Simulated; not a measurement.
# Rb4O6Pr2, a composed functional: a self-consistent calculation at fixed positions

Program: an electronic-structure code (development build), plane waves with its own PAW datasets. The cell is a known structure type with other elements put in, at an estimated volume. It was generated, and needn't be a real material.

## Input

Lengths are in Å, energies in eV and positions fractional. Keys for the starting density, mixing and convergence are left out.

```yaml
crystal:
  lattice:
    - [5.47678668, 3.70975814, 0.0]
    - [5.47678668, -3.70975814, 0.0]
    - [0.0, 0.0, -6.1233595]
  atoms:
    - { symbol: Rb, position: [0.477, 0.195, 0.75] }
    - { symbol: Rb, position: [0.523, 0.805, 0.25] }
    - { symbol: Rb, position: [0.805, 0.523, 0.75] }
    - { symbol: Rb, position: [0.195, 0.477, 0.25] }
    - { symbol: O, position: [0.36, 0.64, 0.85] }
    - { symbol: O, position: [0.64, 0.36, 0.35] }
    - { symbol: O, position: [0.133, 0.133, 0.0] }
    - { symbol: O, position: [0.867, 0.867, 0.5] }
    - { symbol: O, position: [0.867, 0.867, 0.0] }
    - { symbol: O, position: [0.133, 0.133, 0.5] }
    - { symbol: Pr, position: [0.094, 0.906, 0.75] }
    - { symbol: Pr, position: [0.906, 0.094, 0.25] }
kpoints:
  mp_grid: { grid: [3, 3, 3], shift: [0.0, 0.0, 0.5] }
magnetization:
  spin_polarized: false
scf:
  occupations: { method: fermi_dirac, width: 0.1019 }
  lower_state_search: "off"
hamiltonian:
  pseudopotentials: { kind: paw }
  xc:
    exchange: { pbe: { weight: 1.0, kappa: 0.614, mu: 0.2495 } }
    correlation: lyp
basis:
  ecutwfc: 420
```

## Result

- Free energy: -30448.3891 eV per cell, -2537.3658 eV per atom (its zero depends on the PAW datasets)
- Energy extrapolated to zero smearing: -30448.1012 eV per cell
- Valence electrons: 98
- k-points at the start of the run: 8
- Spin: not polarised

Electrons near each atom are the smooth valence density's integral over a sphere (radii in Å: Rb 1.40, O 0.95, Pr 1.40). The spheres may overlap, only waves up to 11 Å⁻¹ are summed, and the values aren't ionic charges.

| Atom | Electrons |
|---|---|
| Rb 1 | 7.48 |
| Rb 2 | 7.48 |
| Rb 3 | 7.48 |
| Rb 4 | 7.48 |
| O 5 | 5.61 |
| O 6 | 5.61 |
| O 7 | 5.65 |
| O 8 | 5.65 |
| O 9 | 5.65 |
| O 10 | 5.65 |
| Pr 11 | 10.82 |
| Pr 12 | 10.82 |

Long-wave Fourier components of the smooth valence density, as its integral over the cell times exp(-iG·r), in electrons:

| h k l | d, Å | Re | Im |
|---|---|---|---|
| 0 1 0 | 6.143 | 15.7 | 0.00 |
| 1 0 0 | 6.143 | 15.7 | 0.00 |
| 1 1 0 | 5.477 | 15.6 | 0.00 |
| 0 1 1 | 4.337 | -6.56 | 5.04 |
| 0 1 -1 | 4.337 | 6.56 | 5.04 |
| 1 0 1 | 4.337 | 6.56 | -5.04 |
| 1 0 -1 | 4.337 | -6.56 | -5.04 |
| 1 -1 0 | 3.710 | 20.1 | 0.00 |
| 1 2 0 | 3.276 | 0.26 | 0.00 |
| 2 1 0 | 3.276 | 0.26 | 0.00 |
| 1 -1 1 | 3.173 | 21.1 | 5.56 |
| 1 -1 -1 | 3.173 | -21.1 | 5.56 |
| 0 2 0 | 3.071 | 2.46 | 0.00 |
| 2 0 0 | 3.071 | 2.46 | 0.00 |

This state isn't known to be the ground state.
